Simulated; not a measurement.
# OsSi2Rh2, PBE: a self-consistent calculation at fixed positions

Program: an electronic-structure code (development build), plane waves with its own PAW datasets. The cell is a known structure type with other elements put in, then strained and with its atoms displaced. It was generated, and needn't be a real material.

## Input

Lengths are in Å, energies in eV and positions fractional. Keys for the starting density, mixing and convergence are left out.

```yaml
crystal:
  lattice:
    - [0.019639, 3.78714, -0.027633]
    - [3.890372, 0.019639, 0.026105]
    - [1.922885, 1.937391, -4.80946]
  atoms:
    - { symbol: Os, position: [0.001838, 0.020491, 0.041338] }
    - { symbol: Si, position: [0.368326, 0.397553, 0.221989] }
    - { symbol: Si, position: [0.629723, 0.675464, 0.678326] }
    - { symbol: Rh, position: [0.713829, 0.242765, 0.481276] }
    - { symbol: Rh, position: [0.222961, 0.840308, 0.492104] }
kpoints:
  mp_grid: { grid: [5, 5, 4], shift: [0.5, 0.0, 0.5] }
magnetization:
  spin_polarized: false
scf:
  occupations: { method: fermi_dirac }
  lower_state_search: "off"
hamiltonian:
  pseudopotentials: { kind: paw }
  xc: pbe
basis:
  ecutwfc: 420
```

## Result

- Free energy: -25458.7543 eV per cell, -5091.7509 eV per atom (its zero depends on the PAW datasets)
- Energy extrapolated to zero smearing: -25458.6752 eV per cell
- Valence electrons: 58
- k-points at the start of the run: 50
- Spin: not polarised

Electrons near each atom are the smooth valence density's integral over a sphere (radii in Å: Os 1.40, Si 1.40, Rh 1.40). The spheres may overlap, only waves up to 11 Å⁻¹ are summed, and the values aren't ionic charges.

| Atom | Electrons |
|---|---|
| Os 1 | 14.52 |
| Si 2 | 4.36 |
| Si 3 | 5.02 |
| Rh 4 | 17.26 |
| Rh 5 | 17.30 |

Long-wave Fourier components of the smooth valence density, as its integral over the cell times exp(-iG·r), in electrons:

| h k l | d, Å | Re | Im |
|---|---|---|---|
| 0 0 1 | 4.808 | -16.4 | -5.80 |
| 0 1 0 | 3.623 | 15.8 | -2.81 |
| 0 1 1 | 3.589 | -0.42 | -2.81 |
| 1 0 1 | 3.541 | 9.72 | -3.07 |
| 1 0 0 | 3.506 | 7.67 | -0.29 |
| 1 1 1 | 2.728 | -9.36 | -3.44 |
| 1 -1 0 | 2.699 | -7.39 | -7.07 |
| 0 1 -1 | 2.490 | 3.51 | 2.10 |
| 1 0 2 | 2.464 | 5.30 | -3.78 |
| 0 1 2 | 2.458 | 13.0 | -4.61 |
| 1 0 -1 | 2.429 | 7.53 | 1.48 |
| 0 0 2 | 2.404 | 22.2 | -1.19 |
| 1 -1 1 | 2.374 | 20.4 | 7.36 |
| 1 1 2 | 2.373 | 20.6 | -2.59 |

This state isn't known to be the ground state.
